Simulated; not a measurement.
# Ag4Hg2Se4AuMn3N, r2SCAN: a self-consistent calculation at fixed positions

Program: an electronic-structure code (development build), plane waves with its own PAW datasets. The cell is a stack of two films. It was generated, and needn't be a real material.

## Input

Lengths are in Å, energies in eV and positions fractional. Keys for the starting density, mixing and convergence are left out.

```yaml
crystal:
  lattice:
    - [6.252874, 0.115571, 0.08438]
    - [-0.538842, 3.880633, 0.02124]
    - [0.165312, 0.0901, 12.059424]
  atoms:
    - { symbol: Ag, position: [0.881471, 0.161367, 0.057672] }
    - { symbol: Ag, position: [0.544219, 0.890998, 0.420107] }
    - { symbol: Ag, position: [0.056911, 0.89525, 0.569691] }
    - { symbol: Ag, position: [0.386778, 0.150835, 0.201768] }
    - { symbol: Hg, position: [0.472282, 0.532369, 0.669701] }
    - { symbol: Hg, position: [0.975097, 0.534852, 0.315335] }
    - { symbol: Se, position: [0.702571, 0.763021, 0.213681] }
    - { symbol: Se, position: [0.725388, 0.327967, 0.582003] }
    - { symbol: Se, position: [0.240118, 0.315464, 0.411969] }
    - { symbol: Se, position: [0.182377, 0.705324, 0.044187] }
    - { symbol: Au, position: [0.702024, 0.353313, 0.798788] }
    - { symbol: Mn, position: [0.973822, 0.867545, 0.904896] }
    - { symbol: Mn, position: [0.443175, 0.837253, 0.89841] }
    - { symbol: Mn, position: [0.212988, 0.376983, 0.792008] }
    - { symbol: "N", position: [0.199038, 0.87881, 0.79276] }
kpoints:
  mp_grid: { grid: [3, 5, 2], shift: [0.0, 0.0, 0.5] }
magnetization:
  spin_polarized: false
scf:
  occupations: { method: fermi_dirac }
  lower_state_search: "off"
hamiltonian:
  pseudopotentials: { kind: paw }
  xc: r2scan
basis:
  ecutwfc: 500
```

## Result

- Free energy: -105233.3105 eV per cell, -7015.5540 eV per atom (its zero depends on the PAW datasets)
- Energy extrapolated to zero smearing: -105233.1115 eV per cell
- Valence electrons: 249
- k-points at the start of the run: 15
- Spin: not polarised

Electrons near each atom are the smooth valence density's integral over a sphere (radii in Å: Ag 1.40, Hg 1.40, Se 1.40, Au 1.40, Mn 1.40, N 1.02). The spheres may overlap, only waves up to 11 Å⁻¹ are summed, and the values aren't ionic charges.

| Atom | Electrons |
|---|---|
| Ag 1 | 18.17 |
| Ag 2 | 17.98 |
| Ag 3 | 17.91 |
| Ag 4 | 17.94 |
| Hg 5 | 19.40 |
| Hg 6 | 18.80 |
| Se 7 | 15.22 |
| Se 8 | 15.56 |
| Se 9 | 15.27 |
| Se 10 | 15.21 |
| Au 11 | 18.08 |
| Mn 12 | 14.83 |
| Mn 13 | 14.41 |
| Mn 14 | 15.11 |
| N 15 | 4.89 |

Long-wave Fourier components of the smooth valence density, as its integral over the cell times exp(-iG·r), in electrons:

| h k l | d, Å | Re | Im |
|---|---|---|---|
| 0 0 1 | 12.055 | -1.04 | 7.32 |
| 1 0 0 | 6.207 | -0.15 | -4.67 |
| 0 0 2 | 6.028 | -9.77 | 9.26 |
| 1 0 1 | 5.585 | 17.3 | -9.91 |
| 1 0 -1 | 5.455 | 13.3 | 5.47 |
| 1 0 2 | 4.388 | 39.3 | -3.21 |
| 1 0 -2 | 4.263 | 12.0 | -5.23 |
| 0 0 3 | 4.018 | -8.59 | 3.33 |
| 0 1 0 | 3.890 | -3.08 | 4.10 |
| 0 1 1 | 3.717 | 20.6 | -6.46 |
| 0 1 -1 | 3.686 | 10.5 | 26.1 |
| 1 -1 0 | 3.489 | -4.96 | -4.04 |
| 1 0 3 | 3.418 | -2.47 | 5.14 |
| 1 -1 1 | 3.354 | -6.19 | 16.2 |

This state isn't known to be the ground state.
